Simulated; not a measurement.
# Ga4H4Ge4Ca4, PBE: a self-consistent calculation at fixed positions

Program: an electronic-structure code (development build), plane waves with its own PAW datasets. The cell is strained, with displaced atoms. It was generated, and needn't be a real material.

## Input

Lengths are in Å, energies in eV and positions fractional. Keys for the starting density, mixing and convergence are left out.

```yaml
crystal:
  lattice:
    - [4.284615, 7.333154, 0.024774]
    - [-4.294124, 7.338645, 0.104081]
    - [-0.045849, 0.04301, 4.924125]
  atoms:
    - { symbol: Ga, position: [0.297545, 0.386059, 0.501425] }
    - { symbol: Ga, position: [0.312851, 0.830269, 0.566977] }
    - { symbol: Ga, position: [0.814351, 0.356178, 0.553515] }
    - { symbol: Ga, position: [0.831025, 0.866787, 0.556621] }
    - { symbol: H, position: [0.314425, 0.344004, 0.978132] }
    - { symbol: H, position: [0.340478, 0.827261, 0.929777] }
    - { symbol: H, position: [0.827727, 0.327724, 0.93143] }
    - { symbol: H, position: [0.808741, 0.86017, 0.951077] }
    - { symbol: Ge, position: [0.130961, 0.1803, 0.405808] }
    - { symbol: Ge, position: [0.201903, 0.634706, 0.403418] }
    - { symbol: Ge, position: [0.635306, 0.184504, 0.452578] }
    - { symbol: Ge, position: [0.666195, 0.663625, 0.424681] }
    - { symbol: Ca, position: [0.99209, 0.998605, 0.983674] }
    - { symbol: Ca, position: [0.98929, 0.551155, 0.969037] }
    - { symbol: Ca, position: [0.519222, 0.011153, 0.995111] }
    - { symbol: Ca, position: [0.497665, 0.481186, 0.983037] }
kpoints:
  mp_grid: { grid: [3, 3, 4], shift: [0.0, 0.0, 0.5] }
magnetization:
  spin_polarized: false
scf:
  occupations: { method: fermi_dirac }
  lower_state_search: "off"
hamiltonian:
  pseudopotentials: { kind: paw }
  xc: pbe
basis:
  ecutwfc: 420
```

## Result

- Free energy: -39645.4873 eV per cell, -2477.8430 eV per atom (its zero depends on the PAW datasets)
- Energy extrapolated to zero smearing: -39645.4563 eV per cell
- Valence electrons: 152
- k-points at the start of the run: 18
- Spin: not polarised

Electrons near each atom are the smooth valence density's integral over a sphere (radii in Å: Ga 1.40, H 0.66, Ge 1.40, Ca 1.40). The spheres may overlap, only waves up to 11 Å⁻¹ are summed, and the values aren't ionic charges.

| Atom | Electrons |
|---|---|
| Ga 1 | 12.59 |
| Ga 2 | 12.06 |
| Ga 3 | 12.20 |
| Ga 4 | 11.99 |
| H 5 | 0.61 |
| H 6 | 0.63 |
| H 7 | 0.63 |
| H 8 | 0.66 |
| Ge 9 | 12.83 |
| Ge 10 | 13.54 |
| Ge 11 | 13.03 |
| Ge 12 | 12.92 |
| Ca 13 | 8.37 |
| Ca 14 | 8.39 |
| Ca 15 | 8.37 |
| Ca 16 | 8.41 |

Long-wave Fourier components of the smooth valence density, as its integral over the cell times exp(-iG·r), in electrons:

| h k l | d, Å | Re | Im |
|---|---|---|---|
| 0 1 0 | 7.408 | -6.75 | 0.38 |
| 1 0 0 | 7.401 | -0.06 | 0.06 |
| 1 1 0 | 7.335 | 5.98 | 7.36 |
| 0 0 1 | 4.923 | -50.4 | -5.94 |
| 1 -1 0 | 4.289 | 0.09 | 6.32 |
| 1 2 0 | 4.250 | -0.61 | -2.59 |
| 2 1 0 | 4.246 | 1.12 | -9.44 |
| 0 1 1 | 4.148 | 2.81 | 6.81 |
| 1 1 1 | 4.121 | -3.27 | 4.90 |
| 1 0 -1 | 4.113 | 7.33 | 0.47 |
| 1 0 1 | 4.085 | -5.50 | 2.81 |
| 1 1 -1 | 4.055 | -4.79 | -1.74 |
| 0 1 -1 | 4.054 | 9.94 | -1.66 |
| 0 2 0 | 3.704 | -5.10 | 1.30 |

This state isn't known to be the ground state.
